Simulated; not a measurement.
# MgZn3P6Ca4Cu2, a composed functional: a self-consistent calculation at fixed positions

Program: an electronic-structure code (development build), plane waves with its own PAW datasets. The cell is a crystal's, with a point defect. It was generated, and needn't be a real material.

## Input

Lengths are in Å, energies in eV and positions fractional. Keys for the starting density, mixing and convergence are left out.

```yaml
crystal:
  lattice:
    - [2.005441, 3.578918, 0.025585]
    - [-2.037533, 3.597447, 0.02236]
    - [0.017104, 0.146788, 21.441503]
  atoms:
    - { symbol: Mg, position: [0.304225, 0.348118, 0.537443] }
    - { symbol: Zn, position: [0.683058, 0.687185, 0.049404] }
    - { symbol: Zn, position: [0.31517, 0.365386, 0.967109] }
    - { symbol: Zn, position: [0.686268, 0.636657, 0.447855] }
    - { symbol: P, position: [0.299359, 0.365112, 0.754768] }
    - { symbol: P, position: [0.706631, 0.660032, 0.259052] }
    - { symbol: Ca, position: [0.041799, 0.975229, 0.660257] }
    - { symbol: Ca, position: [0.98338, 0.043439, 0.164827] }
    - { symbol: Ca, position: [0.005372, 0.988336, 0.841031] }
    - { symbol: Ca, position: [0.000997, 0.955417, 0.347583] }
    - { symbol: P, position: [0.364279, 0.345825, 0.080559] }
    - { symbol: P, position: [0.694816, 0.604824, 0.581694] }
    - { symbol: P, position: [0.276769, 0.319244, 0.426371] }
    - { symbol: P, position: [0.607891, 0.672179, 0.926281] }
    - { symbol: Cu, position: [0.379163, 0.292827, 0.243716] }
    - { symbol: Cu, position: [0.679624, 0.662207, 0.750273] }
kpoints:
  mp_grid: { grid: [5, 5, 1], shift: [0.0, 0.5, 0.0] }
magnetization:
  spin_polarized: false
scf:
  occupations: { method: cold, width: 0.0132 }
  lower_state_search: "off"
hamiltonian:
  pseudopotentials: { kind: paw }
  xc: { exchange: r2scan, correlation: pbesol }
basis:
  ecutwfc: 500
```

## Result

- Free energy: -37076.8530 eV per cell, -2317.3033 eV per atom (its zero depends on the PAW datasets)
- Energy extrapolated to zero smearing: -37076.8530 eV per cell
- Valence electrons: 154
- k-points at the start of the run: 13
- Spin: not polarised

Electrons near each atom are the smooth valence density's integral over a sphere (radii in Å: Mg 1.40, Zn 1.40, P 1.39, Ca 1.40, Cu 1.40). The spheres may overlap, only waves up to 11 Å⁻¹ are summed, and the values aren't ionic charges.

| Atom | Electrons |
|---|---|
| Mg 1 | 9.22 |
| Zn 2 | 11.28 |
| Zn 3 | 11.30 |
| Zn 4 | 11.47 |
| P 5 | 4.77 |
| P 6 | 4.70 |
| Ca 7 | 8.46 |
| Ca 8 | 8.47 |
| Ca 9 | 8.44 |
| Ca 10 | 8.47 |
| P 11 | 4.70 |
| P 12 | 4.69 |
| P 13 | 4.92 |
| P 14 | 4.60 |
| Cu 15 | 18.73 |
| Cu 16 | 18.77 |

Long-wave Fourier components of the smooth valence density, as its integral over the cell times exp(-iG·r), in electrons:

| h k l | d, Å | Re | Im |
|---|---|---|---|
| 0 0 1 | 21.440 | 2.17 | -2.54 |
| 0 0 2 | 10.720 | -13.7 | 0.16 |
| 0 0 3 | 7.147 | 0.47 | -6.04 |
| 0 0 4 | 5.360 | 34.0 | 4.46 |
| 0 0 5 | 4.288 | 8.23 | -3.33 |
| 1 1 0 | 3.588 | -16.5 | -0.24 |
| 0 0 6 | 3.573 | -23.5 | -3.13 |
| 1 1 1 | 3.546 | 19.4 | 5.53 |
| 0 1 0 | 3.536 | -16.2 | 1.66 |
| 1 1 -1 | 3.531 | -20.5 | 2.32 |
| 1 0 0 | 3.509 | -12.6 | 2.91 |
| 0 1 1 | 3.492 | -21.0 | -4.80 |
| 0 1 -1 | 3.486 | 22.2 | 2.37 |
| 1 0 1 | 3.467 | -17.1 | 4.24 |

This state isn't known to be the ground state.
